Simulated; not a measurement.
# NAl, r2SCAN50: a self-consistent calculation at fixed positions

Program: an electronic-structure code (development build), plane waves with its own PAW datasets. The system is an isolated atom, molecule or cluster in a periodic box.

## Input

Lengths are in Å, energies in eV and positions fractional. Keys for the starting density, mixing and convergence are left out.

```yaml
crystal:
  lattice:
    - [10.369921, 0.0, 0.0]
    - [0.0, 10.663771, 0.0]
    - [0.0, 0.0, 10.118009]
  atoms:
    - { symbol: "N", position: [0.550858956, 0.449191507, 0.524183495], spin: 0.5 }
    - { symbol: Al, position: [0.449141044, 0.550808493, 0.475816505], spin: 0.5 }
kpoints:
  mp_grid: { grid: [1, 1, 1], shift: [0, 0, 0] }
magnetization:
  spin_polarized: true
scf:
  occupations: { method: fermi_dirac, width: 0.0229 }
hamiltonian:
  pseudopotentials: { kind: paw }
  xc: r2scan50
basis:
  ecutwfc: 500
total_charge: 1
```

## Result

- Free energy: -911.4004 eV per cell, -455.7002 eV per atom (its zero depends on the PAW datasets)
- Valence electrons: 7
- k-points at the start of the run: 1
- Spin: collinear
- Total spin moment of the cell: about 3.0 μB

Electrons near each atom are the smooth valence density's integral over a sphere (radii in Å: N 1.02, Al 1.40). The spheres may overlap, only waves up to 11 Å⁻¹ are summed, and the values aren't ionic charges. The spin moments are the program's own, from other spheres that don't overlap.

| Atom | Electrons | Spin moment, μB |
|---|---|---|
| N 1 | 4.50 | 1.18 |
| Al 2 | 2.52 | 0.07 |

Long-wave Fourier components of the smooth valence density, as its integral over the cell times exp(-iG·r), in electrons:

| h k l | d, Å | Re | Im |
|---|---|---|---|
| 0 1 0 | 10.664 | -6.27 | -1.02 |
| 1 0 0 | 10.370 | -6.25 | 1.02 |
| 0 0 1 | 10.118 | -6.53 | 0.49 |
| 1 1 0 | 7.434 | 6.32 | 0.00 |
| 1 -1 0 | 7.434 | 4.93 | -1.95 |
| 0 1 1 | 7.340 | 6.20 | 0.54 |
| 0 1 -1 | 7.340 | 5.53 | 1.48 |
| 1 0 1 | 7.242 | 5.51 | -1.48 |
| 1 0 -1 | 7.242 | 6.18 | -0.54 |
| 1 1 1 | 5.991 | -5.91 | 0.49 |
| 1 1 -1 | 5.991 | -5.91 | -0.49 |
| 1 -1 1 | 5.991 | -4.03 | 2.33 |
| 1 -1 -1 | 5.991 | -5.21 | 1.51 |
| 0 2 0 | 5.332 | 4.50 | 1.93 |

This state isn't known to be the ground state.
